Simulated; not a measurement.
# Hg6Sc2, a composed functional: a self-consistent calculation at fixed positions

Program: an electronic-structure code (development build), plane waves with its own PAW datasets. The cell is a slab in vacuum. It was generated, and needn't be a real material.

## Input

Lengths are in Å, energies in eV and positions fractional. Keys for the starting density, mixing and convergence are left out.

```yaml
crystal:
  lattice:
    - [6.376424, 0.0, 0.0]
    - [-0.212454, 4.69184, 0.0]
    - [0.0, 0.0, 14.59722]
  atoms:
    - { symbol: Hg, position: [0.506697, 0.286582, 0.11292] }
    - { symbol: Hg, position: [0.507878, 0.718921, 0.258973] }
    - { symbol: Hg, position: [0.762895, 0.271473, 0.31779] }
    - { symbol: Hg, position: [0.001085, 0.684415, 0.269815] }
    - { symbol: Hg, position: [0.018469, 0.232939, 0.132994] }
    - { symbol: Hg, position: [0.736049, 0.766316, 0.067475] }
    - { symbol: Sc, position: [0.249909, 0.264459, 0.313797] }
    - { symbol: Sc, position: [0.236244, 0.731066, 0.068581] }
kpoints:
  mp_grid: { grid: [3, 4, 1], shift: [0.0, 0.0, 0.0] }
magnetization:
  spin_polarized: false
scf:
  occupations: { method: fermi_dirac }
  lower_state_search: "off"
hamiltonian:
  pseudopotentials: { kind: paw }
  xc: { exchange: b88, correlation: lda }
basis:
  ecutwfc: 420
```

## Result

- Free energy: -88024.4173 eV per cell, -11003.0522 eV per atom (its zero depends on the PAW datasets)
- Energy extrapolated to zero smearing: -88024.3035 eV per cell
- Valence electrons: 142
- k-points at the start of the run: 7
- Spin: not polarised

Electrons near each atom are the smooth valence density's integral over a sphere (radii in Å: Hg 1.40, Sc 1.40). The spheres may overlap, only waves up to 11 Å⁻¹ are summed, and the values aren't ionic charges.

| Atom | Electrons |
|---|---|
| Hg 1 | 18.71 |
| Hg 2 | 18.70 |
| Hg 3 | 18.72 |
| Hg 4 | 18.81 |
| Hg 5 | 18.72 |
| Hg 6 | 18.65 |
| Sc 7 | 9.48 |
| Sc 8 | 9.42 |

Long-wave Fourier components of the smooth valence density, as its integral over the cell times exp(-iG·r), in electrons:

| h k l | d, Å | Re | Im |
|---|---|---|---|
| 0 0 1 | 14.597 | 39.7 | -106 |
| 0 0 2 | 7.299 | -35.4 | -30.2 |
| 1 0 0 | 6.370 | 0.62 | 16.5 |
| 1 0 1 | 5.838 | 6.36 | 0.69 |
| 1 0 -1 | 5.838 | -14.5 | 5.54 |
| 0 0 3 | 4.866 | 17.8 | -8.37 |
| 1 0 2 | 4.799 | -7.05 | 4.12 |
| 1 0 -2 | 4.799 | -3.13 | -3.28 |
| 0 1 0 | 4.692 | -13.9 | -1.12 |
| 0 1 1 | 4.467 | -2.49 | 19.1 |
| 0 1 -1 | 4.467 | 4.76 | -6.78 |
| 0 1 2 | 3.947 | 9.53 | -1.33 |
| 0 1 -2 | 3.947 | 11.1 | 3.69 |
| 1 0 3 | 3.867 | 4.17 | 14.7 |

This state isn't known to be the ground state.
